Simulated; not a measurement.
# TiF5, revPBE: a self-consistent calculation at fixed positions

Program: an electronic-structure code (development build), plane waves with its own PAW datasets. The system is an isolated atom, molecule or cluster in a periodic box.

## Input

Lengths are in Å, energies in eV and positions fractional. Keys for the starting density, mixing and convergence are left out.

```yaml
crystal:
  lattice:
    - [12.063843, 0.0, 0.0]
    - [0.0, 12.368993, 0.0]
    - [0.0, 0.0, 12.101426]
  atoms:
    - { symbol: Ti, position: [0.50257468, 0.5000378, 0.467991858], spin: 1 }
    - { symbol: F, position: [0.361761062, 0.552211374, 0.360637544] }
    - { symbol: F, position: [0.638238938, 0.412959734, 0.397906512] }
    - { symbol: F, position: [0.50078837, 0.547833346, 0.639362456] }
    - { symbol: F, position: [0.405180406, 0.352836197, 0.514481355] }
    - { symbol: F, position: [0.595353957, 0.647163803, 0.419695854] }
kpoints:
  mp_grid: { grid: [1, 1, 1], shift: [0.0, 0.0, 0.0] }
magnetization:
  spin_polarized: true
scf:
  occupations: { method: fermi_dirac }
hamiltonian:
  pseudopotentials: { kind: paw }
  xc: revpbe
basis:
  ecutwfc: 420
```

## Result

- Free energy: -6550.1394 eV per cell, -1091.6899 eV per atom (its zero depends on the PAW datasets)
- Energy extrapolated to zero smearing: -6550.0259 eV per cell
- Valence electrons: 47
- k-points at the start of the run: 1
- Spin: collinear
- Total spin moment of the cell: about -1.0 μB

Electrons near each atom are the smooth valence density's integral over a sphere (radii in Å: Ti 1.40, F 0.96). The spheres may overlap, only waves up to 11 Å⁻¹ are summed, and the values aren't ionic charges. The spin moments are the program's own, from other spheres that don't overlap.

| Atom | Electrons | Spin moment, μB |
|---|---|---|
| Ti 1 | 10.21 | 0.12 |
| F 2 | 6.48 | -0.24 |
| F 3 | 6.51 | -0.12 |
| F 4 | 6.50 | -0.14 |
| F 5 | 6.47 | -0.30 |
| F 6 | 6.47 | -0.30 |

Long-wave Fourier components of the smooth valence density, as its integral over the cell times exp(-iG·r), in electrons:

| h k l | d, Å | Re | Im |
|---|---|---|---|
| 0 1 0 | 12.369 | -38.6 | 0.69 |
| 0 0 1 | 12.101 | -38.3 | -9.11 |
| 1 0 0 | 12.064 | -38.5 | 0.23 |
| 0 1 1 | 8.650 | 32.2 | 8.00 |
| 0 1 -1 | 8.650 | 29.9 | -6.37 |
| 1 1 0 | 8.636 | 30.1 | -0.89 |
| 1 -1 0 | 8.636 | 33.7 | 1.43 |
| 1 0 1 | 8.544 | 33.0 | 4.49 |
| 1 0 -1 | 8.544 | 30.3 | -5.67 |
| 1 1 1 | 7.030 | -24.4 | -5.33 |
| 1 1 -1 | 7.030 | -22.5 | 5.60 |
| 1 -1 1 | 7.030 | -27.9 | -1.53 |
| 1 -1 -1 | 7.030 | -28.9 | 2.54 |
| 0 2 0 | 6.184 | 19.9 | -1.93 |

This state isn't known to be the ground state.
